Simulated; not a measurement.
# DyN, PBE +U with spin-orbit coupling: a self-consistent calculation at fixed positions

Program: an electronic-structure code (development build), plane waves with its own PAW datasets. The cell is a known structure type with other elements put in, at an estimated volume. It was generated, and needn't be a real material.

## Input

Lengths are in Å, energies in eV and positions fractional. Keys for the starting density, mixing and convergence are left out.

```yaml
crystal:
  lattice:
    - [0.0, 2.42047801, 2.42047801]
    - [2.42047801, 0.0, 2.42047801]
    - [2.42047801, 2.42047801, 0.0]
  atoms:
    - { symbol: Dy, position: [0.981589109, 0.000461195, 0.003558386] }
    - { symbol: "N", position: [0.498364898, 0.503418281, 0.500845287] }
kpoints:
  mp_grid: { grid: [6, 6, 6], shift: [0.0, 0.0, 0.0] }
magnetization:
  noncollinear: true
  spin_orbit: true
scf:
  occupations: { method: gaussian, width: 0.0456 }
hamiltonian:
  pseudopotentials: { kind: paw_fr }
  xc: pbe
  hubbard:
    projectors: all-electron-ortho-atomic
    sites: [{ species: Dy, l: f, u: 7.25, j: 0.77 }]
basis:
  ecutwfc: 420
```

## Result

- Free energy: -11000.2414 eV per cell, -5500.1207 eV per atom (its zero depends on the PAW datasets)
- Energy extrapolated to zero smearing: -11000.2370 eV per cell
- Valence electrons: 25
- k-points at the start of the run: 112
- Spin: spinor wavefunctions, with every site's spin moment under 0.01 μB

Electrons near each atom are the smooth valence density's integral over a sphere (radii in Å: Dy 1.40, N 1.02). The spheres may overlap, only waves up to 11 Å⁻¹ are summed, and the values aren't ionic charges.

| Atom | Electrons |
|---|---|
| Dy 1 | 17.98 |
| N 2 | 4.85 |

Eigenvalues of the Hubbard occupation matrices (spin and orbital together):

- Dy 1 4f: 0.00 0.00 0.01 0.01 0.57 0.57 1.00 1.00 1.00 1.00 1.00 1.00 1.00 1.00

Long-wave Fourier components of the smooth valence density, as its integral over the cell times exp(-iG·r), in electrons:

| h k l | d, Å | Re | Im |
|---|---|---|---|
| 0 0 1 | 2.795 | 8.63 | -0.25 |
| 0 1 0 | 2.795 | 8.63 | 0.04 |
| 1 0 0 | 2.795 | 8.55 | 1.35 |
| 1 1 1 | 2.795 | 8.58 | 1.14 |
| 0 1 1 | 2.421 | 13.3 | -0.34 |
| 1 0 1 | 2.421 | 13.3 | 0.98 |
| 1 1 0 | 2.421 | 13.3 | 1.14 |
| 1 2 1 | 1.712 | 8.23 | 0.54 |
| 2 1 1 | 1.712 | 8.11 | 1.38 |
| 0 1 -1 | 1.712 | 8.26 | 0.11 |
| 1 0 -1 | 1.712 | 8.19 | 0.96 |
| 1 1 2 | 1.712 | 8.24 | 0.43 |
| 1 -1 0 | 1.712 | 8.21 | 0.85 |
| 0 1 2 | 1.460 | 4.22 | -0.21 |

A later search on this cell and these settings reached a lower state, so the state above isn't the ground state. An open f shell has many self-consistent states, and a run often ends in a higher one.
